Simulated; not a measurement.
# AuSn2, PBE: a self-consistent calculation at fixed positions

Program: an electronic-structure code (development build), plane waves with its own PAW datasets. The cell is a known structure type with other elements put in, then strained and with its atoms displaced. It was generated, and needn't be a real material.

## Input

Lengths are in Å, energies in eV and positions fractional. Keys for the starting density, mixing and convergence are left out.

```yaml
crystal:
  lattice:
    - [0.068195, 3.351525, 3.263833]
    - [3.313322, 0.058057, 3.273971]
    - [3.379535, 3.427876, -0.008156]
  atoms:
    - { symbol: Au, position: [0.089647, 0.876922, 0.051394] }
    - { symbol: Sn, position: [0.364432, 0.226035, 0.195865] }
    - { symbol: Sn, position: [0.763077, 0.625868, 0.826156] }
kpoints:
  mp_grid: { grid: [5, 5, 5], shift: [0.5, 0.5, 0.5] }
magnetization:
  spin_polarized: false
scf:
  occupations: { method: fermi_dirac }
  lower_state_search: "off"
hamiltonian:
  pseudopotentials: { kind: paw }
  xc: pbe
basis:
  ecutwfc: 420
```

## Result

- Free energy: -25196.5958 eV per cell, -8398.8653 eV per atom (its zero depends on the PAW datasets)
- Energy extrapolated to zero smearing: -25196.5728 eV per cell
- Valence electrons: 47
- k-points at the start of the run: 63
- Spin: not polarised

Electrons near each atom are the smooth valence density's integral over a sphere (radii in Å: Au 1.40, Sn 1.40). The spheres may overlap, only waves up to 11 Å⁻¹ are summed, and the values aren't ionic charges.

| Atom | Electrons |
|---|---|
| Au 1 | 18.08 |
| Sn 2 | 12.42 |
| Sn 3 | 12.38 |

Long-wave Fourier components of the smooth valence density, as its integral over the cell times exp(-iG·r), in electrons:

| h k l | d, Å | Re | Im |
|---|---|---|---|
| 0 0 1 | 3.884 | 21.1 | -5.00 |
| 1 1 1 | 3.871 | 18.3 | -1.60 |
| 0 1 0 | 3.784 | 4.61 | 7.04 |
| 1 0 0 | 3.768 | 6.17 | -5.07 |
| 1 0 1 | 3.359 | -7.73 | -1.88 |
| 0 1 1 | 3.310 | -4.79 | -1.24 |
| 1 1 0 | 3.273 | -1.77 | 1.71 |
| 1 1 2 | 2.407 | 21.3 | -4.85 |
| 0 1 -1 | 2.350 | 12.2 | 12.8 |
| 2 1 1 | 2.338 | 16.8 | -9.83 |
| 1 2 1 | 2.328 | 16.6 | 10.2 |
| 1 0 -1 | 2.326 | 17.4 | -5.18 |
| 1 -1 0 | 2.312 | 10.0 | -18.0 |
| 1 0 2 | 2.043 | -1.96 | -4.11 |

This state isn't known to be the ground state.
